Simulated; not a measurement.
# H2I4O2, a composed functional: a self-consistent calculation at fixed positions

Program: an electronic-structure code (development build), plane waves with its own PAW datasets. The cell is a known structure type with other elements put in, at an estimated volume, with no exact symmetry. It was generated, and needn't be a real material.

## Input

Lengths are in Å, energies in eV and positions fractional. Keys for the starting density, mixing and convergence are left out.

```yaml
crystal:
  lattice:
    - [0.00465563, 3.68877679, 0.00800139]
    - [7.34353529, -1.83516587, -0.01628614]
    - [1.90777738, -0.01253501, -6.88806791]
  atoms:
    - { symbol: H, position: [0.99914, 0.99258, 0.705766] }
    - { symbol: H, position: [0.982318, 0.003239, 0.288816] }
    - { symbol: I, position: [0.173893, 0.266979, 0.932886] }
    - { symbol: I, position: [0.871273, 0.751653, 0.07051] }
    - { symbol: I, position: [0.137327, 0.315325, 0.414466] }
    - { symbol: I, position: [0.819682, 0.697199, 0.579376] }
    - { symbol: O, position: [0.506133, 0.994709, 0.699792] }
    - { symbol: O, position: [0.511355, 0.995218, 0.285416] }
kpoints:
  mp_grid: { grid: [5, 3, 3], shift: [0.0, 0.5, 0.5] }
magnetization:
  spin_polarized: false
scf:
  occupations: { method: fermi_dirac, width: 0.0156 }
  lower_state_search: "off"
hamiltonian:
  pseudopotentials: { kind: paw }
  xc: { exchange: slater, correlation: lyp }
basis:
  ecutwfc: 420
```

## Result

- Free energy: -30277.3973 eV per cell, -3784.6747 eV per atom (its zero depends on the PAW datasets)
- Energy extrapolated to zero smearing: -30277.3916 eV per cell
- Valence electrons: 82
- k-points at the start of the run: 23
- Spin: not polarised

Electrons near each atom are the smooth valence density's integral over a sphere (radii in Å: H 0.66, I 1.40, O 0.95). The spheres may overlap, only waves up to 11 Å⁻¹ are summed, and the values aren't ionic charges.

| Atom | Electrons |
|---|---|
| H 1 | 0.35 |
| H 2 | 0.36 |
| I 3 | 14.80 |
| I 4 | 14.79 |
| I 5 | 14.79 |
| I 6 | 14.79 |
| O 7 | 5.19 |
| O 8 | 5.20 |

Long-wave Fourier components of the smooth valence density, as its integral over the cell times exp(-iG·r), in electrons:

| h k l | d, Å | Re | Im |
|---|---|---|---|
| 0 1 0 | 7.076 | 0.72 | 0.88 |
| 0 0 1 | 6.885 | -2.26 | -0.95 |
| 0 1 1 | 5.769 | 3.11 | -0.90 |
| 0 1 -1 | 4.381 | 4.99 | -0.57 |
| 1 0 0 | 3.573 | 16.8 | 0.37 |
| 1 -1 0 | 3.566 | 22.5 | 1.73 |
| 0 2 1 | 3.559 | -2.06 | 1.13 |
| 0 2 0 | 3.538 | -28.4 | 4.58 |
| 0 1 2 | 3.486 | 21.3 | -2.38 |
| 0 0 2 | 3.442 | 16.9 | -0.62 |
| 1 -1 -1 | 3.264 | 3.49 | -4.83 |
| 1 0 1 | 3.257 | 2.04 | -5.78 |
| 1 0 -1 | 3.092 | 4.58 | -0.84 |
| 1 -1 1 | 3.078 | 9.36 | -1.38 |

This state isn't known to be the ground state.
